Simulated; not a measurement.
# BiCeF6, LDA: a self-consistent calculation at fixed positions

Program: an electronic-structure code (development build), plane waves with its own PAW datasets. The cell is a known structure type with other elements put in, at an estimated volume. It was generated, and needn't be a real material.

## Input

Lengths are in Å, energies in eV and positions fractional. Keys for the starting density, mixing and convergence are left out.

```yaml
crystal:
  lattice:
    - [5.582043, 0.0, 0.0]
    - [-2.791021, 4.834194, 0.0]
    - [0.0, -3.222793, 5.158724]
  atoms:
    - { symbol: Bi, position: [0.0, 0.0, 0.0] }
    - { symbol: Ce, position: [0.5, 0.0, 0.5] }
    - { symbol: F, position: [0.399, 0.214, 0.24] }
    - { symbol: F, position: [0.026, 0.425, 0.24] }
    - { symbol: F, position: [0.815, 0.841, 0.24] }
    - { symbol: F, position: [0.601, 0.786, 0.76] }
    - { symbol: F, position: [0.974, 0.575, 0.76] }
    - { symbol: F, position: [0.185, 0.159, 0.76] }
kpoints:
  mp_grid: { grid: [4, 5, 4], shift: [0.0, 0.5, 0.0] }
magnetization:
  spin_polarized: false
scf:
  occupations: { method: gaussian, width: 0.0309 }
  lower_state_search: "off"
hamiltonian:
  pseudopotentials: { kind: paw }
  xc: lda
basis:
  ecutwfc: 420
```

## Result

- Free energy: -23249.7653 eV per cell, -2906.2207 eV per atom (its zero depends on the PAW datasets)
- Energy extrapolated to zero smearing: -23249.7479 eV per cell
- Valence electrons: 69
- k-points at the start of the run: 42
- Spin: not polarised

Electrons near each atom are the smooth valence density's integral over a sphere (radii in Å: Bi 1.40, Ce 1.40, F 0.96). The spheres may overlap, only waves up to 11 Å⁻¹ are summed, and the values aren't ionic charges.

| Atom | Electrons |
|---|---|
| Bi 1 | 13.30 |
| Ce 2 | 9.03 |
| F 3 | 6.70 |
| F 4 | 6.70 |
| F 5 | 6.70 |
| F 6 | 6.70 |
| F 7 | 6.70 |
| F 8 | 6.70 |

Long-wave Fourier components of the smooth valence density, as its integral over the cell times exp(-iG·r), in electrons:

| h k l | d, Å | Re | Im |
|---|---|---|---|
| 0 0 1 | 5.159 | 5.83 | 0.00 |
| 1 0 0 | 4.614 | 10.9 | 0.00 |
| 1 -1 0 | 4.614 | 10.9 | 0.00 |
| 0 1 -1 | 4.614 | 10.9 | 0.00 |
| 0 1 0 | 4.100 | 15.2 | 0.00 |
| 1 0 -1 | 4.100 | 15.2 | 0.00 |
| 1 -1 1 | 4.100 | 15.2 | 0.00 |
| 0 1 -2 | 3.021 | 14.8 | 0.00 |
| 1 0 1 | 3.021 | 14.8 | 0.00 |
| 1 -1 -1 | 3.021 | 14.8 | 0.00 |
| 2 -1 0 | 2.791 | -2.47 | 0.00 |
| 1 1 -1 | 2.791 | -2.47 | 0.00 |
| 1 -2 1 | 2.791 | -2.47 | 0.00 |
| 0 1 1 | 2.607 | -2.90 | 0.00 |

This state isn't known to be the ground state.
